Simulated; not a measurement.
# In5IrYb, a composed functional: a self-consistent calculation at fixed positions

Program: an electronic-structure code (development build), plane waves with its own PAW datasets. The cell is a crystal's, with a point defect. It was generated, and needn't be a real material.

## Input

Lengths are in Å, energies in eV and positions fractional. Keys for the starting density, mixing and convergence are left out.

```yaml
crystal:
  lattice:
    - [4.746682, 0.010775, -0.001797]
    - [0.010775, 4.711625, -0.085778]
    - [-0.00288, -0.137445, 7.470154]
  atoms:
    - { symbol: In, position: [0.524925, 0.511991, 0.9951] }
    - { symbol: Ir, position: [0.016735, 0.977516, 0.493851] }
    - { symbol: In, position: [0.512519, 0.976517, 0.317996] }
    - { symbol: Yb, position: [0.021038, 0.517439, 0.297156] }
    - { symbol: In, position: [0.477577, 0.000134, 0.679949] }
    - { symbol: In, position: [0.97589, 0.498772, 0.690096] }
    - { symbol: In, position: [0.98136, 0.01988, 0.994642] }
kpoints:
  mp_grid: { grid: [4, 4, 3], shift: [0.5, 0.5, 0.5] }
magnetization:
  spin_polarized: false
scf:
  occupations: { method: fermi_dirac }
  lower_state_search: "off"
hamiltonian:
  pseudopotentials: { kind: paw }
  xc:
    exchange: { pbe: { weight: 1.0, kappa: 0.833, mu: 0.1 } }
    correlation: lda
basis:
  ecutwfc: 420
```

## Result

- Free energy: -53301.9922 eV per cell, -7614.5703 eV per atom (its zero depends on the PAW datasets)
- Energy extrapolated to zero smearing: -53301.9114 eV per cell
- Valence electrons: 106
- k-points at the start of the run: 24
- Spin: not polarised

Electrons near each atom are the smooth valence density's integral over a sphere (radii in Å: In 1.40, Ir 1.40, Yb 1.40). The spheres may overlap, only waves up to 11 Å⁻¹ are summed, and the values aren't ionic charges.

| Atom | Electrons |
|---|---|
| In 1 | 11.47 |
| Ir 2 | 16.17 |
| In 3 | 11.63 |
| Yb 4 | 22.25 |
| In 5 | 11.57 |
| In 6 | 11.52 |
| In 7 | 11.43 |

Long-wave Fourier components of the smooth valence density, as the integral over the cell of the density times exp(-iG·r), in electrons:

| h k l | d, Å | Re | Im |
|---|---|---|---|
| 0 0 1 | 7.466 | -12.8 | -10.3 |
| 1 0 0 | 4.747 | 23.5 | -0.42 |
| 0 1 0 | 4.709 | 3.55 | 5.04 |
| 0 1 -1 | 4.051 | -14.9 | -12.3 |
| 1 0 -1 | 4.007 | -11.6 | 14.1 |
| 1 0 1 | 4.005 | -15.6 | -5.43 |
| 0 1 1 | 3.919 | -7.87 | 5.47 |
| 0 0 2 | 3.733 | -3.51 | 6.14 |
| 1 1 0 | 3.351 | -14.2 | -0.42 |
| 1 -1 0 | 3.336 | -14.9 | -1.51 |
| 1 1 -1 | 3.088 | 13.5 | -10.9 |
| 1 -1 1 | 3.075 | 23.1 | 12.7 |
| 1 1 1 | 3.027 | 24.2 | 6.29 |
| 1 -1 -1 | 3.017 | 15.3 | -5.08 |

This state isn't known to be the ground state.
